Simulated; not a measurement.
# LiPdGe3, a composed functional: a self-consistent calculation at fixed positions

Program: an electronic-structure code (development build), plane waves with its own PAW datasets. The cell is a known structure type with other elements put in, at an estimated volume. It was generated, and needn't be a real material.

## Input

Lengths are in Å, energies in eV and positions fractional. Keys for the starting density, mixing and convergence are left out.

```yaml
crystal:
  lattice:
    - [0.0, 4.13071991, 0.0]
    - [4.13071991, 0.0, 0.0]
    - [2.06535995, 2.06535995, -4.65634953]
  atoms:
    - { symbol: Li, position: [0.0, 0.0, 0.0] }
    - { symbol: Pd, position: [0.64751, 0.64751, 0.70498], spin: 1.0 }
    - { symbol: Ge, position: [0.4045, 0.4045, 0.191] }
    - { symbol: Ge, position: [0.75688, 0.25688, 0.48624] }
    - { symbol: Ge, position: [0.25688, 0.75688, 0.48624] }
kpoints:
  mp_grid: { grid: [3, 3, 2], shift: [0, 0, 0] }
magnetization:
  spin_polarized: true
scf:
  occupations: { method: fermi_dirac, width: 0.1184 }
hamiltonian:
  pseudopotentials: { kind: paw }
  xc:
    exchange: hjs_pbesol
    correlation: pbesol
    exx: { coeff: 0.181, omega: 0.219 }
basis:
  ecutwfc: 420
```

## Result

The hybrid ran on the mesh above. Its free energy and density were then corrected to a 5×5×4 mesh, by adding the change that a PBEsol run showed between the two meshes.

- Free energy: -19912.7554 eV per cell, -3982.5511 eV per atom (its zero depends on the PAW datasets)
- Valence electrons: 63
- k-points at the start of the run: 8
- Spin: collinear, with every site's spin moment under 0.01 μB

Electrons near each atom are the smooth valence density's integral over a sphere (radii in Å: Li 1.40, Pd 1.40, Ge 1.40). The spheres may overlap, only waves up to 11 Å⁻¹ are summed, and the values aren't ionic charges.

| Atom | Electrons |
|---|---|
| Li 1 | 2.57 |
| Pd 2 | 18.01 |
| Ge 3 | 13.38 |
| Ge 4 | 13.37 |
| Ge 5 | 13.37 |

Long-wave Fourier components of the smooth valence density, as its integral over the cell times exp(-iG·r), in electrons:

| h k l | d, Å | Re | Im |
|---|---|---|---|
| 0 0 1 | 4.656 | -21.0 | 1.33 |
| 0 1 1 | 3.776 | -15.1 | -4.71 |
| 1 0 1 | 3.776 | -15.1 | -4.71 |
| 0 1 0 | 3.776 | -15.1 | 4.71 |
| 1 0 0 | 3.776 | -15.1 | 4.71 |
| 1 1 1 | 2.921 | 3.57 | 0.00 |
| 1 -1 0 | 2.921 | 3.56 | 0.00 |
| 0 1 2 | 2.482 | 12.7 | 4.95 |
| 1 0 2 | 2.482 | 12.7 | 4.95 |
| 0 1 -1 | 2.482 | 12.7 | -4.95 |
| 1 0 -1 | 2.482 | 12.7 | -4.95 |
| 1 1 2 | 2.474 | 19.0 | 2.83 |
| 1 -1 1 | 2.474 | 19.0 | 2.82 |
| 1 -1 -1 | 2.474 | 19.0 | -2.82 |

This state isn't known to be the ground state.
